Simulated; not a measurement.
# YB2Ru3, r2SCAN: a self-consistent calculation at fixed positions

Program: an electronic-structure code (development build), plane waves with its own PAW datasets. The cell is a known structure type with other elements put in, at an estimated volume. It was generated, and needn't be a real material.

## Input

Lengths are in Å, energies in eV and positions fractional. Keys for the starting density, mixing and convergence are left out.

```yaml
crystal:
  lattice:
    - [2.721287, 4.713403, 0.0]
    - [-2.721287, 4.713403, 0.0]
    - [0.0, 0.0, 3.00407]
  atoms:
    - { symbol: "Y", position: [0.0, 0.0, 0.0] }
    - { symbol: B, position: [0.3333, 0.3334, 0.0] }
    - { symbol: B, position: [0.6666, 0.6667, 0.0] }
    - { symbol: Ru, position: [0.5, 0.5, 0.5] }
    - { symbol: Ru, position: [0.5, 0.0, 0.5] }
    - { symbol: Ru, position: [0.0, 0.5, 0.5] }
kpoints:
  mp_grid: { grid: [4, 4, 6], shift: [0.0, 0.0, 0.5] }
magnetization:
  spin_polarized: false
scf:
  occupations: { method: fermi_dirac, width: 0.0103 }
  lower_state_search: "off"
hamiltonian:
  pseudopotentials: { kind: paw }
  xc: r2scan
basis:
  ecutwfc: 500
```

## Result

- Free energy: -21847.9293 eV per cell, -3641.3215 eV per atom (its zero depends on the PAW datasets)
- Energy extrapolated to zero smearing: -21847.9286 eV per cell
- Valence electrons: 65
- k-points at the start of the run: 21
- Spin: not polarised

Electrons near each atom are the smooth valence density's integral over a sphere (radii in Å: Y 1.40, B 1.15, Ru 1.40). The spheres may overlap, only waves up to 11 Å⁻¹ are summed, and the values aren't ionic charges.

| Atom | Electrons |
|---|---|
| Y 1 | 8.99 |
| B 2 | 3.23 |
| B 3 | 3.23 |
| Ru 4 | 15.61 |
| Ru 5 | 15.61 |
| Ru 6 | 15.61 |

Long-wave Fourier components of the smooth valence density, as its integral over the cell times exp(-iG·r), in electrons:

| h k l | d, Å | Re | Im |
|---|---|---|---|
| 0 1 0 | 4.713 | -7.27 | 0.00 |
| 1 0 0 | 4.713 | -7.27 | 0.00 |
| 1 1 0 | 4.713 | -7.27 | 0.00 |
| 0 0 1 | 3.004 | -21.0 | 0.00 |
| 1 -1 0 | 2.721 | -2.00 | 0.00 |
| 1 2 0 | 2.721 | -2.00 | 0.00 |
| 2 1 0 | 2.721 | -2.00 | 0.00 |
| 0 1 1 | 2.533 | 11.3 | 0.00 |
| 0 1 -1 | 2.533 | 11.3 | 0.00 |
| 1 0 1 | 2.533 | 11.3 | 0.00 |
| 1 0 -1 | 2.533 | 11.3 | 0.00 |
| 1 1 1 | 2.533 | 11.3 | 0.00 |
| 1 1 -1 | 2.533 | 11.3 | 0.00 |
| 0 2 0 | 2.357 | 24.9 | 0.00 |

This state isn't known to be the ground state.
